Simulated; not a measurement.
# BiKTe2, PBE: a self-consistent calculation at fixed positions

Program: an electronic-structure code (development build), plane waves with its own PAW datasets. The cell is a known structure type with other elements put in, at an estimated volume. It was generated, and needn't be a real material.

## Input

Lengths are in Å, energies in eV and positions fractional. Keys for the starting density, mixing and convergence are left out.

```yaml
crystal:
  lattice:
    - [2.204587, 3.81845, 0.0]
    - [-2.204587, 3.81845, 0.0]
    - [0.0, -2.545633, 7.863499]
  atoms:
    - { symbol: Bi, position: [0.0, 0.0, 0.0] }
    - { symbol: K, position: [0.5, 0.5, 0.5] }
    - { symbol: Te, position: [0.73773, 0.73773, 0.21319] }
    - { symbol: Te, position: [0.26227, 0.26227, 0.78681] }
kpoints:
  mp_grid: { grid: [5, 5, 3], shift: [0.5, 0.5, 0.5] }
magnetization:
  spin_polarized: false
scf:
  occupations: { method: gaussian, width: 0.0411 }
  lower_state_search: "off"
hamiltonian:
  pseudopotentials: { kind: paw }
  xc: pbe
basis:
  ecutwfc: 420
```

## Result

- Free energy: -27896.4490 eV per cell, -6974.1122 eV per atom (its zero depends on the PAW datasets)
- Energy extrapolated to zero smearing: -27896.4490 eV per cell
- Valence electrons: 56
- k-points at the start of the run: 24
- Spin: not polarised

Electrons near each atom are the smooth valence density's integral over a sphere (radii in Å: Bi 1.40, K 1.40, Te 1.40). The spheres may overlap, only waves up to 11 Å⁻¹ are summed, and the values aren't ionic charges.

| Atom | Electrons |
|---|---|
| Bi 1 | 12.73 |
| K 2 | 7.87 |
| Te 3 | 14.18 |
| Te 4 | 14.18 |

Long-wave Fourier components of the smooth valence density, as the integral over the cell of the density times exp(-iG·r), in electrons:

| h k l | d, Å | Re | Im |
|---|---|---|---|
| 0 0 1 | 7.864 | 12.1 | 0.00 |
| 0 0 2 | 3.932 | -4.55 | 0.00 |
| 1 0 0 | 3.769 | 1.91 | 0.00 |
| 1 1 -1 | 3.769 | 1.90 | 0.00 |
| 0 1 0 | 3.769 | 1.91 | 0.00 |
| 1 0 -1 | 3.633 | -6.40 | 0.00 |
| 1 1 0 | 3.633 | -6.40 | 0.00 |
| 0 1 -1 | 3.633 | -6.40 | 0.00 |
| 1 0 1 | 3.205 | 32.7 | 0.00 |
| 1 1 -2 | 3.205 | 32.7 | 0.00 |
| 0 1 1 | 3.205 | 32.7 | 0.00 |
| 1 0 -2 | 2.968 | -4.21 | 0.00 |
| 1 1 1 | 2.968 | -4.21 | 0.00 |
| 0 1 -2 | 2.968 | -4.21 | 0.00 |

This state isn't known to be the ground state.
